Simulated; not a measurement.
# Zn2CaSi2Ni, r2SCANh: a self-consistent calculation at fixed positions

Program: an electronic-structure code (development build), plane waves with its own PAW datasets. The cell is a crystal's, with a point defect. It was generated, and needn't be a real material.

## Input

Lengths are in Å, energies in eV and positions fractional. Keys for the starting density, mixing and convergence are left out.

```yaml
crystal:
  lattice:
    - [4.274831, 0.023012, -0.014731]
    - [-2.117487, 3.677225, -0.022948]
    - [-0.024758, -0.05883, 7.190738]
  atoms:
    - { symbol: Zn, position: [0.342403, 0.675425, 0.62757] }
    - { symbol: Zn, position: [0.676377, 0.348108, 0.371736] }
    - { symbol: Ca, position: [0.986997, 0.007867, 0.996985] }
    - { symbol: Si, position: [0.329751, 0.670506, 0.252179] }
    - { symbol: Si, position: [0.663478, 0.302149, 0.745276] }
    - { symbol: Ni, position: [0.108838, 0.122009, 0.461379] }
kpoints:
  mp_grid: { grid: [3, 3, 2], shift: [0, 0, 0] }
magnetization:
  spin_polarized: false
scf:
  occupations: { method: fermi_dirac }
hamiltonian:
  pseudopotentials: { kind: paw }
  xc: r2scanh
basis:
  ecutwfc: 500
```

## Result

The hybrid ran on the mesh above. Its free energy and density were then corrected to a 5×5×3 mesh, by adding the change that an r2SCAN run showed between the two meshes.

- Free energy: -15593.9705 eV per cell, -2598.9951 eV per atom (its zero depends on the PAW datasets)
- Valence electrons: 60
- k-points at the start of the run: 10
- Spin: not polarised

Electrons near each atom are the smooth valence density's integral over a sphere (radii in Å: Zn 1.40, Ca 1.40, Si 1.40, Ni 1.38). The spheres may overlap, only waves up to 11 Å⁻¹ are summed, and the values aren't ionic charges.

| Atom | Electrons |
|---|---|
| Zn 1 | 11.39 |
| Zn 2 | 11.49 |
| Ca 3 | 8.40 |
| Si 4 | 3.20 |
| Si 5 | 3.17 |
| Ni 6 | 17.64 |

Long-wave Fourier components of the smooth valence density, as its integral over the cell times exp(-iG·r), in electrons:

| h k l | d, Å | Re | Im |
|---|---|---|---|
| 0 0 1 | 7.190 | -23.4 | -3.96 |
| 1 0 0 | 3.716 | 6.97 | -8.41 |
| 0 1 0 | 3.688 | 6.18 | -10.1 |
| 1 -1 0 | 3.681 | 10.1 | 2.10 |
| 0 0 2 | 3.595 | 15.4 | 7.08 |
| 1 0 -1 | 3.320 | -5.08 | 12.2 |
| 0 1 -1 | 3.304 | 13.2 | 10.3 |
| 1 0 1 | 3.282 | 7.89 | 5.68 |
| 1 -1 1 | 3.280 | -10.6 | -3.92 |
| 1 -1 -1 | 3.274 | 6.82 | 3.36 |
| 0 1 1 | 3.260 | -8.51 | 7.56 |
| 1 0 -2 | 2.602 | 24.1 | -12.4 |
| 0 1 -2 | 2.596 | -3.76 | -11.5 |
| 1 -1 2 | 2.575 | 29.8 | 7.83 |

This state isn't known to be the ground state.
